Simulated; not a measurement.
# Na6P2Cu8, r2SCAN: a self-consistent calculation at fixed positions

Program: an electronic-structure code (development build), plane waves with its own PAW datasets. The cell is a known structure type with other elements put in, at an estimated volume. It was generated, and needn't be a real material.

## Input

Lengths are in Å, energies in eV and positions fractional. Keys for the starting density, mixing and convergence are left out.

```yaml
crystal:
  lattice:
    - [6.591909, 0.0, 0.0]
    - [0.0, 6.591909, 0.0]
    - [0.0, 0.0, 6.709847]
  atoms:
    - { symbol: Na, position: [0.0, 0.5, 0.4281] }
    - { symbol: Na, position: [0.5, 0.0, 0.5719] }
    - { symbol: Na, position: [0.5, 0.0, 0.0719] }
    - { symbol: Na, position: [0.0, 0.5, 0.9281] }
    - { symbol: Na, position: [0.0, 0.0, 0.0] }
    - { symbol: Na, position: [0.5, 0.5, 0.5] }
    - { symbol: P, position: [0.0, 0.0, 0.5] }
    - { symbol: P, position: [0.5, 0.5, 0.0] }
    - { symbol: Cu, position: [0.31409, 0.34547, 0.16605] }
    - { symbol: Cu, position: [0.34547, 0.68591, 0.83395] }
    - { symbol: Cu, position: [0.68591, 0.65453, 0.16605] }
    - { symbol: Cu, position: [0.65453, 0.31409, 0.83395] }
    - { symbol: Cu, position: [0.81409, 0.15453, 0.33395] }
    - { symbol: Cu, position: [0.84547, 0.81409, 0.66605] }
    - { symbol: Cu, position: [0.18591, 0.84547, 0.33395] }
    - { symbol: Cu, position: [0.15453, 0.18591, 0.66605] }
kpoints:
  mp_grid: { grid: [3, 3, 3], shift: [0.0, 0.0, 0.0] }
magnetization:
  spin_polarized: false
scf:
  occupations: { method: fermi_dirac }
  lower_state_search: "off"
hamiltonian:
  pseudopotentials: { kind: paw }
  xc: r2scan
basis:
  ecutwfc: 500
```

## Result

- Free energy: -63488.5778 eV per cell, -3968.0361 eV per atom (its zero depends on the PAW datasets)
- Energy extrapolated to zero smearing: -63488.4918 eV per cell
- Valence electrons: 216
- k-points at the start of the run: 6
- Spin: not polarised

Electrons near each atom are the smooth valence density's integral over a sphere (radii in Å: Na 1.40, P 1.39, Cu 1.40). The spheres may overlap, only waves up to 11 Å⁻¹ are summed, and the values aren't ionic charges.

| Atom | Electrons |
|---|---|
| Na 1 | 8.41 |
| Na 2 | 8.41 |
| Na 3 | 8.41 |
| Na 4 | 8.41 |
| Na 5 | 8.38 |
| Na 6 | 8.38 |
| P 7 | 6.48 |
| P 8 | 6.48 |
| Cu 9 | 18.75 |
| Cu 10 | 18.75 |
| Cu 11 | 18.75 |
| Cu 12 | 18.75 |
| Cu 13 | 18.75 |
| Cu 14 | 18.75 |
| Cu 15 | 18.75 |
| Cu 16 | 18.75 |

Long-wave Fourier components of the smooth valence density, as its integral over the cell times exp(-iG·r), in electrons:

| h k l | d, Å | Re | Im |
|---|---|---|---|
| 0 1 1 | 4.702 | -23.8 | 0.00 |
| 0 1 -1 | 4.702 | -23.8 | 0.00 |
| 1 0 1 | 4.702 | -23.8 | 0.00 |
| 1 0 -1 | 4.702 | -23.8 | 0.00 |
| 1 1 0 | 4.661 | 21.1 | 0.00 |
| 1 -1 0 | 4.661 | 21.1 | 0.00 |
| 0 0 2 | 3.355 | -24.6 | 0.00 |
| 0 2 0 | 3.296 | -18.2 | 0.00 |
| 2 0 0 | 3.296 | -18.2 | 0.00 |
| 0 1 2 | 2.990 | 0.00 | -12.1 |
| 0 1 -2 | 2.990 | 0.00 | 12.1 |
| 1 0 2 | 2.990 | 0.00 | 12.1 |
| 1 0 -2 | 2.990 | 0.00 | -12.1 |
| 0 2 1 | 2.958 | 0.00 | -16.5 |

This state isn't known to be the ground state.
